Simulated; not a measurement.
# Sn2Y4, HSE06: a self-consistent calculation at fixed positions

Program: an electronic-structure code (development build), plane waves with its own PAW datasets. The cell is a known structure type with other elements put in, at an estimated volume. It was generated, and needn't be a real material.

## Input

Lengths are in Å, energies in eV and positions fractional. Keys for the starting density, mixing and convergence are left out.

```yaml
crystal:
  lattice:
    - [5.480875, 0.0, 0.0]
    - [-2.740438, 4.746579, 0.0]
    - [0.0, 0.0, 6.880712]
  atoms:
    - { symbol: Sn, position: [0.3333, 0.6667, 0.25] }
    - { symbol: Sn, position: [0.6666, 0.3333, 0.75] }
    - { symbol: "Y", position: [0.3333, 0.6667, 0.75] }
    - { symbol: "Y", position: [0.6666, 0.3333, 0.25] }
    - { symbol: "Y", position: [0.0, 0.0, 0.0] }
    - { symbol: "Y", position: [0.0, 0.0, 0.5] }
kpoints:
  mp_grid: { grid: [2, 2, 2], shift: [0, 0, 0] }
magnetization:
  spin_polarized: false
scf:
  occupations: { method: gaussian, width: 0.0187 }
hamiltonian:
  pseudopotentials: { kind: paw }
  xc: hse06
basis:
  ecutwfc: 420
```

## Result

The hybrid ran on the mesh above. Its free energy and density were then corrected to a 4×4×3 mesh, by adding the change that a PBE run showed between the two meshes.

- Free energy: -27464.6585 eV per cell, -4577.4431 eV per atom (its zero depends on the PAW datasets)
- Valence electrons: 72
- k-points at the start of the run: 6
- Spin: not polarised

Electrons near each atom are the smooth valence density's integral over a sphere (radii in Å: Sn 1.40, Y 1.40). The spheres may overlap, only waves up to 11 Å⁻¹ are summed, and the values aren't ionic charges.

| Atom | Electrons |
|---|---|
| Sn 1 | 12.27 |
| Sn 2 | 12.27 |
| Y 3 | 8.78 |
| Y 4 | 8.78 |
| Y 5 | 8.80 |
| Y 6 | 8.80 |

Long-wave Fourier components of the smooth valence density, as its integral over the cell times exp(-iG·r), in electrons:

| h k l | d, Å | Re | Im |
|---|---|---|---|
| 0 1 0 | 4.747 | -3.23 | 0.00 |
| 1 -1 0 | 4.747 | -3.23 | -0.01 |
| 1 0 0 | 4.747 | -3.23 | -0.01 |
| 0 1 1 | 3.907 | 5.66 | 0.00 |
| 0 1 -1 | 3.907 | -5.66 | 0.00 |
| 1 -1 1 | 3.907 | 5.63 | 0.00 |
| 1 -1 -1 | 3.907 | -5.63 | 0.00 |
| 1 0 1 | 3.907 | -5.63 | 0.00 |
| 1 0 -1 | 3.907 | 5.63 | 0.00 |
| 0 0 2 | 3.440 | -18.4 | 0.00 |
| 0 1 2 | 2.786 | 21.7 | 0.00 |
| 0 1 -2 | 2.786 | 21.7 | 0.00 |
| 1 0 2 | 2.786 | 21.7 | 0.00 |
| 1 0 -2 | 2.786 | 21.7 | 0.00 |

This state isn't known to be the ground state.
